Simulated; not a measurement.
# NaTaF3, PBE: a self-consistent calculation at fixed positions

Program: an electronic-structure code (development build), plane waves with its own PAW datasets. The cell is a known structure type with other elements put in, at an estimated volume. It was generated, and needn't be a real material.

## Input

Lengths are in Å, energies in eV and positions fractional. Keys for the starting density, mixing and convergence are left out.

```yaml
crystal:
  lattice:
    - [3.857553, 0.0, 0.0]
    - [0.0, 3.857553, 0.0]
    - [0.0, 0.0, 3.857553]
  atoms:
    - { symbol: Na, position: [0.0, 0.0, 0.0] }
    - { symbol: Ta, position: [0.5, 0.5, 0.5] }
    - { symbol: F, position: [0.5, 0.5, 0.0] }
    - { symbol: F, position: [0.0, 0.5, 0.5] }
    - { symbol: F, position: [0.5, 0.0, 0.5] }
kpoints:
  mp_grid: { grid: [5, 5, 5], shift: [0.5, 0.5, 0.5] }
magnetization:
  spin_polarized: false
scf:
  occupations: { method: fermi_dirac }
  lower_state_search: "off"
hamiltonian:
  pseudopotentials: { kind: paw }
  xc: pbe
basis:
  ecutwfc: 420
```

## Result

- Free energy: -13841.5921 eV per cell, -2768.3184 eV per atom (its zero depends on the PAW datasets)
- Energy extrapolated to zero smearing: -13841.5266 eV per cell
- Valence electrons: 43
- k-points at the start of the run: 10
- Spin: not polarised

Electrons near each atom are the smooth valence density's integral over a sphere (radii in Å: Na 1.40, Ta 1.40, F 0.96). The spheres may overlap, only waves up to 11 Å⁻¹ are summed, and the values aren't ionic charges.

| Atom | Electrons |
|---|---|
| Na 1 | 8.34 |
| Ta 2 | 12.66 |
| F 3 | 6.88 |
| F 4 | 6.88 |
| F 5 | 6.88 |

Long-wave Fourier components of the smooth valence density, as its integral over the cell times exp(-iG·r), in electrons:

| h k l | d, Å | Re | Im |
|---|---|---|---|
| 0 0 1 | 3.858 | -7.17 | 0.00 |
| 0 1 0 | 3.858 | -7.17 | 0.00 |
| 1 0 0 | 3.858 | -7.17 | 0.00 |
| 0 1 1 | 2.728 | 7.20 | 0.00 |
| 0 1 -1 | 2.728 | 7.20 | 0.00 |
| 1 0 1 | 2.728 | 7.20 | 0.00 |
| 1 0 -1 | 2.728 | 7.20 | 0.00 |
| 1 1 0 | 2.728 | 7.20 | 0.00 |
| 1 -1 0 | 2.728 | 7.20 | 0.00 |
| 1 1 1 | 2.227 | 14.6 | 0.00 |
| 1 1 -1 | 2.227 | 14.6 | 0.00 |
| 1 -1 1 | 2.227 | 14.6 | 0.00 |
| 1 -1 -1 | 2.227 | 14.6 | 0.00 |
| 0 0 2 | 1.929 | 19.9 | 0.00 |

This state isn't known to be the ground state.
